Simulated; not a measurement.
# SrAu5, revPBE: a self-consistent calculation at fixed positions

Program: an electronic-structure code (development build), plane waves with its own PAW datasets. The cell is strained, with displaced atoms. It was generated, and needn't be a real material.

## Input

Lengths are in Å, energies in eV and positions fractional. Keys for the starting density, mixing and convergence are left out.

```yaml
crystal:
  lattice:
    - [2.749581, 4.762518, 0.04999]
    - [-2.689663, 4.727925, -0.014293]
    - [0.052733, 0.016907, 4.48906]
  atoms:
    - { symbol: Sr, position: [0.968729, 0.106347, 0.916039] }
    - { symbol: Au, position: [0.387809, 0.31938, 0.989505] }
    - { symbol: Au, position: [0.604283, 0.727526, 0.988752] }
    - { symbol: Au, position: [0.543327, 0.433765, 0.459625] }
    - { symbol: Au, position: [0.590462, 0.987817, 0.559393] }
    - { symbol: Au, position: [0.978904, 0.487894, 0.519239] }
kpoints:
  mp_grid: { grid: [4, 4, 4], shift: [0.0, 0.5, 0.5] }
magnetization:
  spin_polarized: false
scf:
  occupations: { method: fermi_dirac, width: 0.0232 }
  lower_state_search: "off"
hamiltonian:
  pseudopotentials: { kind: paw }
  xc: revpbe
basis:
  ecutwfc: 420
```

## Result

- Free energy: -69344.0226 eV per cell, -11557.3371 eV per atom (its zero depends on the PAW datasets)
- Energy extrapolated to zero smearing: -69344.0219 eV per cell
- Valence electrons: 105
- k-points at the start of the run: 32
- Spin: not polarised

Electrons near each atom are the smooth valence density's integral over a sphere (radii in Å: Sr 1.40, Au 1.40). The spheres may overlap, only waves up to 11 Å⁻¹ are summed, and the values aren't ionic charges.

| Atom | Electrons |
|---|---|
| Sr 1 | 8.25 |
| Au 2 | 18.19 |
| Au 3 | 18.14 |
| Au 4 | 18.31 |
| Au 5 | 18.49 |
| Au 6 | 18.09 |

Long-wave Fourier components of the smooth valence density, as the integral over the cell of the density times exp(-iG·r), in electrons:

| h k l | d, Å | Re | Im |
|---|---|---|---|
| 1 1 0 | 4.745 | -19.0 | 4.59 |
| 1 0 0 | 4.744 | -29.9 | 15.3 |
| 0 1 0 | 4.693 | -17.4 | -9.26 |
| 0 0 1 | 4.488 | -7.69 | 9.01 |
| 1 0 1 | 3.300 | -8.42 | -9.04 |
| 1 1 1 | 3.272 | 4.66 | -12.6 |
| 0 1 -1 | 3.271 | 8.33 | -4.16 |
| 1 1 -1 | 3.249 | 5.14 | 1.52 |
| 1 0 -1 | 3.222 | -3.66 | -12.6 |
| 0 1 1 | 3.217 | 8.14 | 10.7 |
| 2 1 0 | 2.749 | 7.13 | -14.6 |
| 1 2 0 | 2.720 | 13.5 | -7.68 |
| 1 -1 0 | 2.719 | 8.86 | 5.15 |
| 2 2 0 | 2.372 | 11.4 | -0.80 |

This state isn't known to be the ground state.
